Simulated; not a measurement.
# Cs2La2Hg2Hf6, r2SCAN: a self-consistent calculation at fixed positions

Program: an electronic-structure code (development build), plane waves with its own PAW datasets. The cell is a known structure type with other elements put in, at an estimated volume. It was generated, and needn't be a real material.

## Input

Lengths are in Å, energies in eV and positions fractional. Keys for the starting density, mixing and convergence are left out.

```yaml
crystal:
  lattice:
    - [4.383821, 0.0, 0.0]
    - [2.191911, -7.891294, 0.0]
    - [0.0, 0.0, -11.498176]
  atoms:
    - { symbol: Cs, position: [0.74568, 0.50864, 0.75] }
    - { symbol: Cs, position: [0.25432, 0.49136, 0.25] }
    - { symbol: La, position: [0.0, 0.0, 0.5] }
    - { symbol: La, position: [0.0, 0.0, 0.0] }
    - { symbol: Hg, position: [0.46032, 0.07936, 0.75] }
    - { symbol: Hg, position: [0.53968, 0.92064, 0.25] }
    - { symbol: Hf, position: [0.0644, 0.8712, 0.75] }
    - { symbol: Hf, position: [0.9356, 0.1288, 0.25] }
    - { symbol: Hf, position: [0.37156, 0.25688, 0.55545] }
    - { symbol: Hf, position: [0.62844, 0.74312, 0.05545] }
    - { symbol: Hf, position: [0.62844, 0.74312, 0.44455] }
    - { symbol: Hf, position: [0.37156, 0.25688, 0.94455] }
kpoints:
  mp_grid: { grid: [4, 3, 2], shift: [0.0, 0.5, 0.0] }
magnetization:
  spin_polarized: false
scf:
  occupations: { method: fermi_dirac, width: 0.0861 }
  lower_state_search: "off"
hamiltonian:
  pseudopotentials: { kind: paw }
  xc: r2scan
basis:
  ecutwfc: 500
```

## Result

- Free energy: -145938.8502 eV per cell, -12161.5709 eV per atom (its zero depends on the PAW datasets)
- Energy extrapolated to zero smearing: -145938.6836 eV per cell
- Valence electrons: 236
- k-points at the start of the run: 14
- Spin: not polarised

Electrons near each atom are the smooth valence density's integral over a sphere (radii in Å: Cs 1.40, La 1.40, Hg 1.40, Hf 1.40). The spheres may overlap, only waves up to 11 Å⁻¹ are summed, and the values aren't ionic charges.

| Atom | Electrons |
|---|---|
| Cs 1 | 6.71 |
| Cs 2 | 6.71 |
| La 3 | 8.56 |
| La 4 | 8.56 |
| Hg 5 | 18.98 |
| Hg 6 | 18.98 |
| Hf 7 | 23.87 |
| Hf 8 | 23.87 |
| Hf 9 | 23.82 |
| Hf 10 | 23.82 |
| Hf 11 | 23.82 |
| Hf 12 | 23.82 |

Long-wave Fourier components of the smooth valence density, as its integral over the cell times exp(-iG·r), in electrons:

| h k l | d, Å | Re | Im |
|---|---|---|---|
| 0 1 0 | 7.891 | 65.8 | 0.00 |
| 0 1 1 | 6.506 | 14.6 | 0.00 |
| 0 1 -1 | 6.506 | -14.6 | 0.00 |
| 0 0 2 | 5.749 | -6.83 | 0.00 |
| 0 1 2 | 4.647 | -36.1 | 0.00 |
| 0 1 -2 | 4.647 | -36.1 | 0.00 |
| 1 0 0 | 4.224 | -36.8 | 0.00 |
| 1 1 0 | 4.224 | -36.8 | 0.00 |
| 1 0 1 | 3.965 | 34.0 | 0.00 |
| 1 0 -1 | 3.965 | -34.0 | 0.00 |
| 1 1 1 | 3.965 | -34.0 | 0.00 |
| 1 1 -1 | 3.965 | 34.0 | 0.00 |
| 0 2 0 | 3.946 | -44.7 | 0.00 |
| 0 2 1 | 3.732 | -16.0 | 0.00 |

This state isn't known to be the ground state.
